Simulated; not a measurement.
# SNd, HSE06: a self-consistent calculation at fixed positions

Program: an electronic-structure code (development build), plane waves with its own PAW datasets. The cell is a known structure type with other elements put in, at an estimated volume. It was generated, and needn't be a real material.

## Input

Lengths are in Å, energies in eV and positions fractional. Keys for the starting density, mixing and convergence are left out.

```yaml
crystal:
  lattice:
    - [0.0, 2.875616, 2.875616]
    - [2.875616, 0.0, 2.875616]
    - [2.875616, 2.875616, 0.0]
  atoms:
    - { symbol: S, position: [0.5, 0.5, 0.5] }
    - { symbol: Nd, position: [0.0, 0.0, 0.0], spin: 3.0 }
kpoints:
  mp_grid: { grid: [5, 5, 5], shift: [0, 0, 0] }
magnetization:
  spin_polarized: true
scf:
  occupations: { method: fermi_dirac, width: 0.0175 }
hamiltonian:
  pseudopotentials: { kind: paw }
  xc: hse06
basis:
  ecutwfc: 420
```

## Result

- Free energy: -8240.9687 eV per cell, -4120.4844 eV per atom (its zero depends on the PAW datasets)
- Energy extrapolated to zero smearing: -8240.9677 eV per cell
- Valence electrons: 20
- k-points at the start of the run: 10
- Spin: collinear
- Total spin moment of the cell: about 3.2 μB

Electrons near each atom are the smooth valence density's integral over a sphere (radii in Å: S 1.32, Nd 1.40). The spheres may overlap, only waves up to 11 Å⁻¹ are summed, and the values aren't ionic charges. The spin moments are the program's own, from other spheres that don't overlap.

| Atom | Electrons | Spin moment, μB |
|---|---|---|
| S 1 | 5.47 | -0.02 |
| Nd 2 | 11.47 | 3.08 |

Long-wave Fourier components of the smooth valence density, as its integral over the cell times exp(-iG·r), in electrons:

| h k l | d, Å | Re | Im |
|---|---|---|---|
| 0 0 1 | 3.321 | 4.19 | 0.00 |
| 0 1 0 | 3.321 | 4.19 | 0.00 |
| 1 0 0 | 3.321 | 4.19 | 0.00 |
| 1 1 1 | 3.321 | 4.19 | 0.00 |
| 0 1 1 | 2.876 | 8.60 | 0.00 |
| 1 0 1 | 2.876 | 8.60 | 0.00 |
| 1 1 0 | 2.876 | 8.60 | 0.00 |
| 1 2 1 | 2.033 | 4.13 | 0.00 |
| 2 1 1 | 2.033 | 4.13 | 0.00 |
| 0 1 -1 | 2.033 | 4.13 | 0.00 |
| 1 0 -1 | 2.033 | 4.13 | 0.00 |
| 1 1 2 | 2.033 | 4.13 | 0.00 |
| 1 -1 0 | 2.033 | 4.13 | 0.00 |
| 0 1 2 | 1.734 | 1.79 | 0.00 |

This state isn't known to be the ground state. A hybrid can settle in a wrong state on a partly filled d or f shell, so these values are doubtful.
